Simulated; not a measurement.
# S8Tl4Au2F2, PBEsol: a self-consistent calculation at fixed positions

Program: an electronic-structure code (development build), plane waves with its own PAW datasets. The cell is a known structure type with other elements put in, at an estimated volume. It was generated, and needn't be a real material.

## Input

Lengths are in Å, energies in eV and positions fractional. Keys for the starting density, mixing and convergence are left out.

```yaml
crystal:
  lattice:
    - [6.460535, 0.0, 0.0]
    - [0.0, 6.670585, 0.0]
    - [-0.615806, 0.0, 9.17454]
  atoms:
    - { symbol: S, position: [0.8824, 0.4914, 0.2306] }
    - { symbol: S, position: [0.1176, 0.9914, 0.7694] }
    - { symbol: S, position: [0.1176, 0.5086, 0.7694] }
    - { symbol: S, position: [0.8824, 0.0086, 0.2306] }
    - { symbol: Tl, position: [0.4242, 0.25, 0.15382] }
    - { symbol: Tl, position: [0.5758, 0.75, 0.84618] }
    - { symbol: S, position: [0.302, 0.25, 0.5111] }
    - { symbol: S, position: [0.698, 0.75, 0.4889] }
    - { symbol: Au, position: [0.0, 0.5, 0.0] }
    - { symbol: Au, position: [0.0, 0.0, 0.0] }
    - { symbol: F, position: [0.2843, 0.25, 0.7296] }
    - { symbol: F, position: [0.7157, 0.75, 0.2704] }
    - { symbol: Tl, position: [0.7896, 0.25, 0.54139] }
    - { symbol: Tl, position: [0.2104, 0.75, 0.45861] }
    - { symbol: S, position: [0.5623, 0.25, 0.8456] }
    - { symbol: S, position: [0.4377, 0.75, 0.1544] }
kpoints:
  mp_grid: { grid: [3, 3, 2], shift: [0.0, 0.0, 0.0] }
magnetization:
  spin_polarized: false
scf:
  occupations: { method: fermi_dirac }
  lower_state_search: "off"
hamiltonian:
  pseudopotentials: { kind: paw }
  xc: pbesol
basis:
  ecutwfc: 420
```

## Result

- Free energy: -79865.5270 eV per cell, -4991.5954 eV per atom (its zero depends on the PAW datasets)
- Energy extrapolated to zero smearing: -79865.3404 eV per cell
- Valence electrons: 152
- k-points at the start of the run: 8
- Spin: not polarised

Electrons near each atom are the smooth valence density's integral over a sphere (radii in Å: S 1.32, Tl 1.40, Au 1.40, F 0.96). The spheres may overlap, only waves up to 11 Å⁻¹ are summed, and the values aren't ionic charges.

| Atom | Electrons |
|---|---|
| S 1 | 5.14 |
| S 2 | 5.14 |
| S 3 | 5.14 |
| S 4 | 5.14 |
| Tl 5 | 11.09 |
| Tl 6 | 11.09 |
| S 7 | 4.97 |
| S 8 | 4.97 |
| Au 9 | 17.87 |
| Au 10 | 17.87 |
| F 11 | 6.62 |
| F 12 | 6.62 |
| Tl 13 | 11.10 |
| Tl 14 | 11.10 |
| S 15 | 4.98 |
| S 16 | 4.98 |

Long-wave Fourier components of the smooth valence density, as its integral over the cell times exp(-iG·r), in electrons:

| h k l | d, Å | Re | Im |
|---|---|---|---|
| 0 0 1 | 9.175 | 22.5 | 0.00 |
| 1 0 0 | 6.446 | 19.1 | 0.00 |
| 1 0 -1 | 5.449 | 7.76 | 0.00 |
| 0 1 1 | 5.395 | 8.09 | 0.00 |
| 0 1 -1 | 5.395 | -8.09 | 0.00 |
| 1 0 1 | 5.116 | 25.8 | 0.00 |
| 1 1 0 | 4.635 | -6.10 | 0.00 |
| 1 -1 0 | 4.635 | 6.10 | 0.00 |
| 0 0 2 | 4.587 | 17.7 | 0.00 |
| 1 1 -1 | 4.220 | -16.4 | 0.00 |
| 1 -1 -1 | 4.220 | 16.4 | 0.00 |
| 1 1 1 | 4.059 | -5.90 | 0.00 |
| 1 -1 1 | 4.059 | 5.90 | 0.00 |
| 1 0 -2 | 3.862 | 32.3 | 0.00 |

This state isn't known to be the ground state.
